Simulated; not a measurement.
# Nb2O8La2, a composed functional: a self-consistent calculation at fixed positions

Program: an electronic-structure code (development build), plane waves with its own PAW datasets. The cell is strained, with displaced atoms. It was generated, and needn't be a real material.

## Input

Lengths are in Å, energies in eV and positions fractional. Keys for the starting density, mixing and convergence are left out.

```yaml
crystal:
  lattice:
    - [0.000978, 5.578651, 0.015998]
    - [5.474194, 0.000978, 0.046193]
    - [2.687689, 2.772534, -5.839245]
  atoms:
    - { symbol: Nb, position: [0.003048, 0.995429, 0.003322] }
    - { symbol: Nb, position: [0.753397, 0.258673, 0.496706] }
    - { symbol: O, position: [0.249218, 0.338182, 0.827056] }
    - { symbol: O, position: [0.078179, 0.170524, 0.32484] }
    - { symbol: O, position: [0.929937, 0.838892, 0.83044] }
    - { symbol: O, position: [0.586448, 0.493081, 0.332443] }
    - { symbol: O, position: [0.502008, 0.918374, 0.681874] }
    - { symbol: O, position: [0.675673, 0.078899, 0.172318] }
    - { symbol: O, position: [0.823402, 0.409183, 0.674158] }
    - { symbol: O, position: [0.150696, 0.752921, 0.174113] }
    - { symbol: La, position: [0.498884, 0.503291, 0.000509] }
    - { symbol: La, position: [0.242312, 0.748399, 0.503903] }
kpoints:
  mp_grid: { grid: [4, 4, 3], shift: [0.5, 0.0, 0.0] }
magnetization:
  spin_polarized: false
scf:
  occupations: { method: fermi_dirac }
  lower_state_search: "off"
hamiltonian:
  pseudopotentials: { kind: paw }
  xc: { exchange: slater, correlation: lda }
basis:
  ecutwfc: 420
```

## Result

- Free energy: -25496.8400 eV per cell, -2124.7367 eV per atom (its zero depends on the PAW datasets)
- Energy extrapolated to zero smearing: -25496.8400 eV per cell
- Valence electrons: 96
- k-points at the start of the run: 24
- Spin: not polarised

Electrons near each atom are the smooth valence density's integral over a sphere (radii in Å: Nb 1.40, O 0.95, La 1.40). The spheres may overlap, only waves up to 11 Å⁻¹ are summed, and the values aren't ionic charges.

| Atom | Electrons |
|---|---|
| Nb 1 | 12.11 |
| Nb 2 | 12.02 |
| O 3 | 5.65 |
| O 4 | 5.66 |
| O 5 | 5.69 |
| O 6 | 5.68 |
| O 7 | 5.64 |
| O 8 | 5.66 |
| O 9 | 5.69 |
| O 10 | 5.71 |
| La 11 | 8.12 |
| La 12 | 8.12 |

Long-wave Fourier components of the smooth valence density, as its integral over the cell times exp(-iG·r), in electrons:

| h k l | d, Å | Re | Im |
|---|---|---|---|
| 0 0 1 | 5.870 | 0.33 | -0.08 |
| 1 0 0 | 5.050 | 5.88 | 4.81 |
| 1 0 1 | 5.027 | 5.30 | -5.99 |
| 0 1 0 | 4.993 | 4.19 | -4.56 |
| 0 1 1 | 4.929 | 5.05 | 4.95 |
| 1 1 1 | 3.908 | -0.01 | -0.34 |
| 1 -1 0 | 3.906 | 0.08 | -0.99 |
| 1 1 0 | 3.277 | 24.7 | 0.37 |
| 1 -1 1 | 3.264 | 23.5 | -0.24 |
| 1 -1 -1 | 3.240 | 23.5 | 0.93 |
| 1 1 2 | 3.229 | 23.5 | -0.30 |
| 1 0 -1 | 3.212 | 6.37 | -6.36 |
| 0 1 -1 | 3.209 | 8.19 | 7.84 |
| 1 0 2 | 3.195 | 7.00 | 6.10 |

This state isn't known to be the ground state.
